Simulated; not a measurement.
# InNSc3, r2SCAN with spin-orbit coupling: a self-consistent calculation at fixed positions

Program: an electronic-structure code (development build), plane waves with its own PAW datasets. The cell is strained, with displaced atoms. It was generated, and needn't be a real material.

## Input

Lengths are in Å, energies in eV and positions fractional. Keys for the starting density, mixing and convergence are left out.

```yaml
crystal:
  lattice:
    - [4.528836, -0.058503, 0.068401]
    - [-0.058503, 4.420079, -0.001149]
    - [0.068401, -0.001149, 4.529295]
  atoms:
    - { symbol: In, position: [0.027421, 0.995406, 0.028027] }
    - { symbol: "N", position: [0.468844, 0.516402, 0.498383] }
    - { symbol: Sc, position: [0.50452, 0.528708, 0.010453] }
    - { symbol: Sc, position: [0.986066, 0.47338, 0.536887] }
    - { symbol: Sc, position: [0.429177, 0.035415, 0.533645] }
kpoints:
  mp_grid: { grid: [4, 4, 4], shift: [0.5, 0.0, 0.0] }
magnetization:
  noncollinear: true
  spin_orbit: true
scf:
  occupations: { method: fermi_dirac }
hamiltonian:
  pseudopotentials: { kind: paw_fr }
  xc: r2scan
basis:
  ecutwfc: 500
```

## Result

- Free energy: -12412.3522 eV per cell, -2482.4704 eV per atom (its zero depends on the PAW datasets)
- Energy extrapolated to zero smearing: -12412.3081 eV per cell
- Valence electrons: 51
- k-points at the start of the run: 32
- Spin: spinor wavefunctions, with every site's spin moment under 0.01 μB

Electrons near each atom are the smooth valence density's integral over a sphere (radii in Å: In 1.40, N 1.02, Sc 1.40). The spheres may overlap, only waves up to 11 Å⁻¹ are summed, and the values aren't ionic charges.

| Atom | Electrons |
|---|---|
| In 1 | 11.70 |
| N 2 | 4.93 |
| Sc 3 | 9.61 |
| Sc 4 | 9.65 |
| Sc 5 | 9.74 |

Long-wave Fourier components of the smooth valence density, as the integral over the cell of the density times exp(-iG·r), in electrons:

| h k l | d, Å | Re | Im |
|---|---|---|---|
| 0 0 1 | 4.528 | -2.29 | 1.31 |
| 1 0 0 | 4.526 | -1.79 | -5.22 |
| 0 1 0 | 4.419 | -2.42 | -1.00 |
| 1 0 1 | 3.251 | 4.49 | 1.15 |
| 1 -1 0 | 3.204 | 6.12 | -3.11 |
| 0 1 1 | 3.163 | 5.71 | 2.45 |
| 0 1 -1 | 3.162 | 4.33 | 4.58 |
| 1 0 -1 | 3.154 | 3.89 | 2.39 |
| 1 1 0 | 3.121 | 5.05 | -5.19 |
| 1 -1 1 | 2.642 | 19.1 | -2.17 |
| 1 1 1 | 2.595 | 19.5 | -3.69 |
| 1 -1 -1 | 2.590 | 17.8 | 5.22 |
| 1 1 -1 | 2.545 | 18.4 | 4.00 |
| 0 0 2 | 2.264 | 21.2 | -6.56 |

This state isn't known to be the ground state.
